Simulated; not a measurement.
# S4Te4, a composed functional: a self-consistent calculation at fixed positions

Program: an electronic-structure code (development build), plane waves with its own PAW datasets. The cell is a known structure type with other elements put in, at an estimated volume. It was generated, and needn't be a real material.

## Input

Lengths are in Å, energies in eV and positions fractional. Keys for the starting density, mixing and convergence are left out.

```yaml
crystal:
  lattice:
    - [0.0, 3.717052, 0.0]
    - [6.836372, -1.858526, 0.0]
    - [-0.257163, 1.858526, -8.393792]
  atoms:
    - { symbol: S, position: [0.65374, 0.12497, 0.81749] }
    - { symbol: S, position: [0.34626, 0.87503, 0.18251] }
    - { symbol: Te, position: [0.92917, 0.69017, 0.83183] }
    - { symbol: Te, position: [0.07083, 0.30983, 0.16817] }
    - { symbol: S, position: [0.11073, 0.77307, 0.55161] }
    - { symbol: S, position: [0.88927, 0.22693, 0.44839] }
    - { symbol: Te, position: [0.30659, 0.42726, 0.81408] }
    - { symbol: Te, position: [0.69341, 0.57274, 0.18592] }
kpoints:
  mp_grid: { grid: [3, 2, 1], shift: [0, 0, 0] }
magnetization:
  spin_polarized: false
scf:
  occupations: { method: fermi_dirac }
hamiltonian:
  pseudopotentials: { kind: paw }
  xc:
    exchange: pbe
    correlation: pbe
    exx: { coeff: 0.48, omega: 0.136 }
basis:
  ecutwfc: 420
```

## Result

The hybrid ran on the mesh above. Its free energy and density were then corrected to a 5×3×2 mesh, by adding the change that a PBE run showed between the two meshes.

- Free energy: -31556.9945 eV per cell, -3944.6243 eV per atom (its zero depends on the PAW datasets)
- Valence electrons: 88
- k-points at the start of the run: 4
- Spin: not polarised

Electrons near each atom are the smooth valence density's integral over a sphere (radii in Å: S 1.32, Te 1.40). The spheres may overlap, only waves up to 11 Å⁻¹ are summed, and the values aren't ionic charges.

| Atom | Electrons |
|---|---|
| S 1 | 5.03 |
| S 2 | 5.03 |
| Te 3 | 14.21 |
| Te 4 | 14.21 |
| S 5 | 5.00 |
| S 6 | 5.00 |
| Te 7 | 14.15 |
| Te 8 | 14.15 |

Long-wave Fourier components of the smooth valence density, as its integral over the cell times exp(-iG·r), in electrons:

| h k l | d, Å | Re | Im |
|---|---|---|---|
| 0 0 1 | 8.394 | 20.0 | 0.00 |
| 0 1 0 | 6.833 | -26.7 | 0.00 |
| 0 1 -1 | 5.380 | -4.99 | 0.00 |
| 0 1 1 | 5.221 | -19.6 | 0.00 |
| 0 0 2 | 4.197 | -26.9 | 0.00 |
| 0 1 -2 | 3.626 | 17.6 | 0.00 |
| 0 1 2 | 3.528 | 12.0 | 0.00 |
| 1 0 0 | 3.513 | 13.0 | 0.00 |
| 1 -1 1 | 3.513 | 12.9 | 0.00 |
| 1 0 1 | 3.502 | 6.90 | 0.00 |
| 1 -1 0 | 3.502 | 7.00 | 0.00 |
| 0 2 0 | 3.417 | -8.09 | 0.00 |
| 0 2 -1 | 3.199 | 0.47 | 0.00 |
| 0 2 1 | 3.131 | 4.43 | 0.00 |

This state isn't known to be the ground state.
